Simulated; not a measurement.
# Cu4Sc, PBE: a self-consistent calculation at fixed positions

Program: an electronic-structure code (development build), plane waves with its own PAW datasets. The cell is disordered. It was generated, and needn't be a real material.

## Input

Lengths are in Å, energies in eV and positions fractional. Keys for the starting density, mixing and convergence are left out.

```yaml
crystal:
  lattice:
    - [3.953194, -0.960219, -0.22038]
    - [2.660743, 3.433852, -0.594411]
    - [0.606977, 0.159977, 3.947593]
  atoms:
    - { symbol: Cu, position: [0.894125, 0.08195, 0.207661] }
    - { symbol: Cu, position: [0.013312, 0.38606, 0.812544] }
    - { symbol: Cu, position: [0.253311, 0.68795, 0.517612] }
    - { symbol: Cu, position: [0.445967, 0.52262, 0.003173] }
    - { symbol: Sc, position: [0.614703, 0.962649, 0.72948] }
kpoints:
  mp_grid: { grid: [5, 5, 5], shift: [0.5, 0.0, 0.5] }
magnetization:
  spin_polarized: false
scf:
  occupations: { method: fermi_dirac }
  lower_state_search: "off"
hamiltonian:
  pseudopotentials: { kind: paw }
  xc: pbe
basis:
  ecutwfc: 420
```

## Result

- Free energy: -28633.2027 eV per cell, -5726.6405 eV per atom (its zero depends on the PAW datasets)
- Energy extrapolated to zero smearing: -28633.1643 eV per cell
- Valence electrons: 87
- k-points at the start of the run: 63
- Spin: not polarised

Electrons near each atom are the smooth valence density's integral over a sphere (radii in Å: Cu 1.40, Sc 1.40). The spheres may overlap, only waves up to 11 Å⁻¹ are summed, and the values aren't ionic charges.

| Atom | Electrons |
|---|---|
| Cu 1 | 19.00 |
| Cu 2 | 19.18 |
| Cu 3 | 19.30 |
| Cu 4 | 19.44 |
| Sc 5 | 10.12 |

Long-wave Fourier components of the smooth valence density, as its integral over the cell times exp(-iG·r), in electrons:

| h k l | d, Å | Re | Im |
|---|---|---|---|
| 0 1 0 | 3.991 | -12.7 | 0.46 |
| 0 0 1 | 3.978 | 9.54 | 8.52 |
| 1 0 0 | 3.695 | 7.39 | -7.70 |
| 1 1 0 | 3.538 | 26.2 | 5.21 |
| 0 1 -1 | 2.890 | -9.44 | -0.36 |
| 1 0 1 | 2.849 | 2.91 | 8.76 |
| 0 1 1 | 2.750 | -11.0 | -32.4 |
| 1 1 1 | 2.711 | 7.07 | -32.5 |
| 1 0 -1 | 2.585 | -10.9 | 12.0 |
| 1 1 -1 | 2.582 | -5.55 | 21.5 |
| 1 -1 0 | 2.281 | -7.12 | 35.1 |
| 1 2 0 | 2.171 | -10.7 | 16.7 |
| 1 -1 1 | 2.059 | 17.9 | -9.18 |
| 2 1 0 | 2.027 | -6.38 | -18.1 |

This state isn't known to be the ground state.
